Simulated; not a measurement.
# FeO3La, B3LYP: a self-consistent calculation at fixed positions

Program: an electronic-structure code (development build), plane waves with its own PAW datasets. The cell matches entry 1542144 of the Crystallography Open Database, at 0.999 times its volume per atom.

## Input

Lengths are in Å, energies in eV and positions fractional. Keys for the starting density, mixing and convergence are left out.

```yaml
crystal:
  lattice:
    - [3.888574, 0.0, 0.0]
    - [0.0, 3.888574, 0.0]
    - [0.0, 0.0, 3.888574]
  atoms:
    - { symbol: Fe, position: [0.5, 0.5, 0.5], spin: 4.0 }
    - { symbol: O, position: [0.5, 0.5, 0.0], spin: 0.0 }
    - { symbol: O, position: [0.0, 0.5, 0.5], spin: 0.0 }
    - { symbol: O, position: [0.5, 0.0, 0.5], spin: 0.0 }
    - { symbol: La, position: [0.0, 0.0, 0.0], spin: 0.0 }
kpoints:
  mp_grid: { grid: [5, 5, 5], shift: [0, 0, 0] }
magnetization:
  spin_polarized: true
scf:
  occupations: { method: methfessel_paxton, width: 0.1182 }
hamiltonian:
  pseudopotentials: { kind: paw }
  xc: b3lyp
basis:
  ecutwfc: 420
```

## Result

- Free energy: -12465.2089 eV per cell, -2493.0418 eV per atom (its zero depends on the PAW datasets)
- Energy extrapolated to zero smearing: -12465.2089 eV per cell
- Valence electrons: 45
- k-points at the start of the run: 10
- Spin: collinear
- Total spin moment of the cell: about 5.0 μB

Electrons near each atom are the smooth valence density's integral over a sphere (radii in Å: Fe 1.40, O 0.95, La 1.40). The spheres may overlap, only waves up to 11 Å⁻¹ are summed, and the values aren't ionic charges. The spin moments are the program's own, from other spheres that don't overlap.

| Atom | Electrons | Spin moment, μB |
|---|---|---|
| Fe 1 | 16.46 | 3.96 |
| O 2 | 5.80 | 0.23 |
| O 3 | 5.80 | 0.23 |
| O 4 | 5.80 | 0.23 |
| La 5 | 8.03 | -0.01 |

Long-wave Fourier components of the smooth valence density, as its integral over the cell times exp(-iG·r), in electrons:

| h k l | d, Å | Re | Im |
|---|---|---|---|
| 0 0 1 | 3.889 | -12.1 | 0.00 |
| 0 1 0 | 3.889 | -12.1 | 0.00 |
| 1 0 0 | 3.889 | -12.1 | 0.00 |
| 0 1 1 | 2.750 | 9.71 | 0.00 |
| 0 1 -1 | 2.750 | 9.71 | 0.00 |
| 1 0 1 | 2.750 | 9.71 | 0.00 |
| 1 0 -1 | 2.750 | 9.71 | 0.00 |
| 1 1 0 | 2.750 | 9.71 | 0.00 |
| 1 -1 0 | 2.750 | 9.71 | 0.00 |
| 1 1 1 | 2.245 | 3.58 | 0.00 |
| 1 1 -1 | 2.245 | 3.58 | 0.00 |
| 1 -1 1 | 2.245 | 3.58 | 0.00 |
| 1 -1 -1 | 2.245 | 3.58 | 0.00 |
| 0 0 2 | 1.944 | 18.2 | 0.00 |

This state isn't known to be the ground state. A hybrid can settle in a wrong state on a partly filled d or f shell, so these values are doubtful.
